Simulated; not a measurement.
# Br6B2, a composed functional: a self-consistent calculation at fixed positions

Program: an electronic-structure code (development build), plane waves with its own PAW datasets. The cell is strained, with displaced atoms. It was generated, and needn't be a real material.

## Input

Lengths are in Å, energies in eV and positions fractional. Keys for the starting density, mixing and convergence are left out.

```yaml
crystal:
  lattice:
    - [6.380849, -0.000369, 0.006215]
    - [-3.190744, 5.52846, -0.006345]
    - [0.00666, -0.004005, 6.836595]
  atoms:
    - { symbol: Br, position: [0.33323, 0.998671, 0.245662] }
    - { symbol: Br, position: [0.329047, 0.327661, 0.752232] }
    - { symbol: Br, position: [0.001845, 0.333325, 0.248667] }
    - { symbol: Br, position: [0.6659, 0.005106, 0.748655] }
    - { symbol: Br, position: [0.670144, 0.663728, 0.245159] }
    - { symbol: Br, position: [0.00086, 0.661873, 0.751097] }
    - { symbol: B, position: [0.324393, 0.664733, 0.248286] }
    - { symbol: B, position: [0.666974, 0.335344, 0.749416] }
kpoints:
  mp_grid: { grid: [3, 3, 3], shift: [0.0, 0.0, 0.0] }
magnetization:
  spin_polarized: false
scf:
  occupations: { method: fermi_dirac, width: 0.0264 }
  lower_state_search: "off"
hamiltonian:
  pseudopotentials: { kind: paw }
  xc: { exchange: r2scan, correlation: pbe }
basis:
  ecutwfc: 500
```

## Result

- Free energy: -17069.8695 eV per cell, -2133.7337 eV per atom (its zero depends on the PAW datasets)
- Energy extrapolated to zero smearing: -17069.8695 eV per cell
- Valence electrons: 48
- k-points at the start of the run: 14
- Spin: not polarised

Electrons near each atom are the smooth valence density's integral over a sphere (radii in Å: Br 1.40, B 1.15). The spheres may overlap, only waves up to 11 Å⁻¹ are summed, and the values aren't ionic charges.

| Atom | Electrons |
|---|---|
| Br 1 | 6.06 |
| Br 2 | 6.05 |
| Br 3 | 6.07 |
| Br 4 | 6.06 |
| Br 5 | 6.02 |
| Br 6 | 6.06 |
| B 7 | 2.32 |
| B 8 | 2.35 |

Long-wave Fourier components of the smooth valence density, as its integral over the cell times exp(-iG·r), in electrons:

| h k l | d, Å | Re | Im |
|---|---|---|---|
| 0 0 1 | 6.837 | 0.48 | 0.01 |
| 0 1 0 | 5.528 | -2.23 | -0.34 |
| 1 -1 0 | 5.527 | -2.45 | -0.28 |
| 1 0 0 | 5.526 | -1.81 | -0.15 |
| 1 -1 1 | 4.303 | 3.07 | -0.34 |
| 0 1 -1 | 4.301 | -3.43 | -0.02 |
| 1 0 1 | 4.300 | -3.10 | -0.17 |
| 0 1 1 | 4.296 | 3.31 | 0.18 |
| 1 0 -1 | 4.295 | 2.93 | -0.02 |
| 1 -1 -1 | 4.293 | -2.83 | 0.12 |
| 0 0 2 | 3.418 | -23.5 | -0.41 |
| 1 -2 0 | 3.192 | -7.23 | 0.22 |
| 1 1 0 | 3.191 | -7.29 | -0.01 |
| 2 -1 0 | 3.190 | -6.78 | 0.24 |

This state isn't known to be the ground state.
